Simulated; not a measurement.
# Pt2HgCs2, a composed functional: a self-consistent calculation at fixed positions

Program: an electronic-structure code (development build), plane waves with its own PAW datasets. The cell is a known structure type with other elements put in, at an estimated volume. It was generated, and needn't be a real material.

## Input

Lengths are in Å, energies in eV and positions fractional. Keys for the starting density, mixing and convergence are left out.

```yaml
crystal:
  lattice:
    - [0.0, 4.510265, 0.0]
    - [4.510265, 0.0, 0.0]
    - [2.255133, 2.255133, -7.522293]
  atoms:
    - { symbol: Pt, position: [0.136, 0.136, 0.728] }
    - { symbol: Pt, position: [0.864, 0.864, 0.272] }
    - { symbol: Hg, position: [0.0, 0.0, 0.0] }
    - { symbol: Cs, position: [0.343, 0.343, 0.314] }
    - { symbol: Cs, position: [0.657, 0.657, 0.686] }
kpoints:
  mp_grid: { grid: [4, 4, 3], shift: [0.5, 0.5, 0.5] }
magnetization:
  spin_polarized: false
scf:
  occupations: { method: methfessel_paxton, width: 0.0293 }
  lower_state_search: "off"
hamiltonian:
  pseudopotentials: { kind: paw }
  xc:
    exchange: { pbe: { weight: 1.0, kappa: 0.776, mu: 0.131 } }
    correlation: pbe
basis:
  ecutwfc: 420
```

## Result

- Free energy: -49582.4225 eV per cell, -9916.4845 eV per atom (its zero depends on the PAW datasets)
- Energy extrapolated to zero smearing: -49582.4225 eV per cell
- Valence electrons: 74
- k-points at the start of the run: 16
- Spin: not polarised

Electrons near each atom are the smooth valence density's integral over a sphere (radii in Å: Pt 1.40, Hg 1.40, Cs 1.40). The spheres may overlap, only waves up to 11 Å⁻¹ are summed, and the values aren't ionic charges.

| Atom | Electrons |
|---|---|
| Pt 1 | 17.68 |
| Pt 2 | 17.68 |
| Hg 3 | 20.08 |
| Cs 4 | 6.72 |
| Cs 5 | 6.72 |

Long-wave Fourier components of the smooth valence density, as its integral over the cell times exp(-iG·r), in electrons:

| h k l | d, Å | Re | Im |
|---|---|---|---|
| 0 0 1 | 7.522 | 8.01 | 0.00 |
| 0 1 0 | 4.320 | 28.6 | 0.00 |
| 1 0 0 | 4.320 | 28.6 | 0.00 |
| 0 1 1 | 4.320 | 28.6 | 0.00 |
| 1 0 1 | 4.320 | 28.6 | 0.00 |
| 0 0 2 | 3.761 | -17.0 | 0.00 |
| 0 1 2 | 3.353 | 0.65 | 0.00 |
| 0 1 -1 | 3.353 | 0.65 | 0.00 |
| 1 0 2 | 3.353 | 0.65 | 0.00 |
| 1 0 -1 | 3.353 | 0.65 | 0.00 |
| 1 -1 0 | 3.189 | 42.7 | 0.00 |
| 1 1 1 | 3.189 | 42.7 | 0.00 |
| 1 1 0 | 2.936 | 7.15 | 0.00 |
| 1 1 2 | 2.936 | 7.15 | 0.00 |

This state isn't known to be the ground state.
